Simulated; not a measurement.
# Bi2Au4, a composed functional: a self-consistent calculation at fixed positions

Program: an electronic-structure code (development build), plane waves with its own PAW datasets. The cell is strained, with displaced atoms. It was generated, and needn't be a real material.

## Input

Lengths are in Å, energies in eV and positions fractional. Keys for the starting density, mixing and convergence are left out.

```yaml
crystal:
  lattice:
    - [-0.132986, 3.860714, 3.947611]
    - [3.977514, -0.102114, 3.91674]
    - [3.944889, 3.797217, -0.069489]
  atoms:
    - { symbol: Bi, position: [0.968672, 0.032581, 0.988907] }
    - { symbol: Bi, position: [0.271447, 0.270348, 0.247403] }
    - { symbol: Au, position: [0.61241, 0.628689, 0.652156] }
    - { symbol: Au, position: [0.12201, 0.637626, 0.64949] }
    - { symbol: Au, position: [0.656693, 0.611255, 0.139035] }
    - { symbol: Au, position: [0.597547, 0.15246, 0.633747] }
kpoints:
  mp_grid: { grid: [2, 2, 3], shift: [0, 0, 0] }
magnetization:
  spin_polarized: false
scf:
  occupations: { method: fermi_dirac }
hamiltonian:
  pseudopotentials: { kind: paw }
  xc: { preset: r2scan0, exx: 0.354 }
basis:
  ecutwfc: 500
```

## Result

The hybrid ran on the mesh above. Its free energy and density were then corrected to a 4×4×4 mesh, by adding the change that an r2SCAN run showed between the two meshes.

- Free energy: -77451.8559 eV per cell, -12908.6426 eV per atom (its zero depends on the PAW datasets)
- Valence electrons: 106
- k-points at the start of the run: 8
- Spin: not polarised

Electrons near each atom are the smooth valence density's integral over a sphere (radii in Å: Bi 1.40, Au 1.40). The spheres may overlap, only waves up to 11 Å⁻¹ are summed, and the values aren't ionic charges.

| Atom | Electrons |
|---|---|
| Bi 1 | 12.72 |
| Bi 2 | 12.72 |
| Au 3 | 18.00 |
| Au 4 | 17.95 |
| Au 5 | 17.98 |
| Au 6 | 17.97 |

Long-wave Fourier components of the smooth valence density, as its integral over the cell times exp(-iG·r), in electrons:

| h k l | d, Å | Re | Im |
|---|---|---|---|
| 1 0 0 | 4.654 | -12.3 | 12.2 |
| 0 1 0 | 4.609 | -14.1 | 6.91 |
| 0 0 1 | 4.556 | -7.09 | 14.3 |
| 1 1 1 | 4.452 | -11.3 | -6.04 |
| 0 1 1 | 4.024 | -2.86 | 0.05 |
| 1 1 0 | 3.966 | 0.40 | 2.61 |
| 1 0 1 | 3.877 | 5.98 | 3.20 |
| 1 0 -1 | 2.861 | 14.3 | 4.47 |
| 1 -1 0 | 2.853 | 14.4 | -4.09 |
| 1 2 1 | 2.789 | 13.7 | -4.12 |
| 0 1 -1 | 2.787 | 14.2 | -1.14 |
| 2 1 1 | 2.758 | 12.8 | -1.29 |
| 1 1 2 | 2.735 | 13.9 | 0.35 |
| 1 -1 -1 | 2.459 | 17.6 | 22.2 |

This state isn't known to be the ground state.
